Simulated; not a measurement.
# S, PBE: a self-consistent calculation at fixed positions

Program: an electronic-structure code (development build), plane waves with its own PAW datasets. The system is an isolated atom, molecule or cluster in a periodic box.

## Input

Lengths are in Å, energies in eV and positions fractional. Keys for the starting density, mixing and convergence are left out.

```yaml
crystal:
  lattice:
    - [9.71252, 0.0, 0.0]
    - [0.0, 8.428444, 0.0]
    - [0.0, 0.0, 8.1241]
  atoms:
    - { symbol: S, position: [0.221283, 0.429697, 0.605981] }
kpoints:
  mp_grid: { grid: [1, 1, 1], shift: [0.0, 0.0, 0.0] }
magnetization:
  spin_polarized: false
scf:
  occupations: { method: fermi_dirac }
  lower_state_search: "off"
hamiltonian:
  pseudopotentials: { kind: paw }
  xc: pbe
basis:
  ecutwfc: 420
```

## Result

- Free energy: -898.3482 eV per cell, -898.3482 eV per atom (its zero depends on the PAW datasets)
- Energy extrapolated to zero smearing: -898.1572 eV per cell
- Valence electrons: 6
- k-points at the start of the run: 1
- Spin: not polarised

Electrons near each atom are the smooth valence density's integral over a sphere (radii in Å: S 1.32). The spheres may overlap, only waves up to 11 Å⁻¹ are summed, and the values aren't ionic charges.

| Atom | Electrons |
|---|---|
| S 1 | 4.69 |

Long-wave Fourier components of the smooth valence density, as its integral over the cell times exp(-iG·r), in electrons:

| h k l | d, Å | Re | Im |
|---|---|---|---|
| 1 0 0 | 9.713 | 0.99 | -5.40 |
| 0 1 0 | 8.428 | -4.83 | -2.28 |
| 0 0 1 | 8.124 | -4.16 | 3.27 |
| 1 1 0 | 6.366 | -2.85 | 3.98 |
| 1 -1 0 | 6.366 | 1.26 | 4.73 |
| 1 0 1 | 6.231 | 2.26 | 4.29 |
| 1 0 -1 | 6.231 | -3.63 | 3.21 |
| 0 1 1 | 5.849 | 4.60 | -1.05 |
| 0 1 -1 | 5.849 | 2.11 | 4.22 |
| 1 1 1 | 5.011 | -0.19 | -4.33 |
| 1 1 -1 | 5.011 | 4.16 | -1.21 |
| 1 -1 1 | 5.011 | -3.46 | -2.60 |
| 1 -1 -1 | 5.011 | 1.70 | -3.98 |
| 2 0 0 | 4.856 | -3.97 | -1.50 |

This state isn't known to be the ground state.
